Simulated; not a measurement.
# AgBiSe2, PBE: a self-consistent calculation at fixed positions

Program: an electronic-structure code (development build), plane waves with its own PAW datasets. The cell is strained, with displaced atoms. It was generated, and needn't be a real material.

## Input

Lengths are in Å, energies in eV and positions fractional. Keys for the starting density, mixing and convergence are left out.

```yaml
crystal:
  lattice:
    - [1.26936, -3.913899, 0.005548]
    - [-0.025059, 2.142792, -3.529702]
    - [5.781643, 3.862225, 0.01229]
  atoms:
    - { symbol: Ag, position: [0.977793, 0.00414, 0.007487] }
    - { symbol: Bi, position: [0.488742, 0.428613, 0.464411] }
    - { symbol: Se, position: [0.205994, 0.663159, 0.806286] }
    - { symbol: Se, position: [0.649405, 0.185788, 0.195556] }
kpoints:
  mp_grid: { grid: [5, 5, 3], shift: [0.0, 0.5, 0.0] }
magnetization:
  spin_polarized: false
scf:
  occupations: { method: fermi_dirac }
  lower_state_search: "off"
hamiltonian:
  pseudopotentials: { kind: paw }
  xc: pbe
basis:
  ecutwfc: 420
```

## Result

- Free energy: -30925.3809 eV per cell, -7731.3452 eV per atom (its zero depends on the PAW datasets)
- Energy extrapolated to zero smearing: -30925.3712 eV per cell
- Valence electrons: 66
- k-points at the start of the run: 38
- Spin: not polarised

Electrons near each atom are the smooth valence density's integral over a sphere (radii in Å: Ag 1.40, Bi 1.40, Se 1.40). The spheres may overlap, only waves up to 11 Å⁻¹ are summed, and the values aren't ionic charges.

| Atom | Electrons |
|---|---|
| Ag 1 | 18.14 |
| Bi 2 | 12.63 |
| Se 3 | 14.93 |
| Se 4 | 15.07 |

Long-wave Fourier components of the smooth valence density, as the integral over the cell of the density times exp(-iG·r), in electrons:

| h k l | d, Å | Re | Im |
|---|---|---|---|
| 0 0 1 | 6.587 | 14.8 | -3.62 |
| 0 1 0 | 3.528 | 4.25 | -5.08 |
| 1 0 0 | 3.526 | 0.99 | -0.59 |
| 1 -1 -1 | 3.494 | 3.79 | 8.04 |
| 1 -1 0 | 3.378 | -1.01 | -0.53 |
| 0 1 1 | 3.366 | 0.41 | -5.69 |
| 1 0 -1 | 3.337 | 1.43 | -8.96 |
| 0 0 2 | 3.294 | 3.34 | 2.67 |
| 1 0 1 | 2.922 | 36.3 | 11.4 |
| 0 1 -1 | 2.905 | 36.9 | 10.9 |
| 1 -1 -2 | 2.860 | 35.8 | -2.47 |
| 1 -1 1 | 2.678 | -6.58 | 2.72 |
| 0 1 2 | 2.651 | -3.29 | -11.9 |
| 1 0 -2 | 2.623 | -3.88 | 0.70 |

This state isn't known to be the ground state.
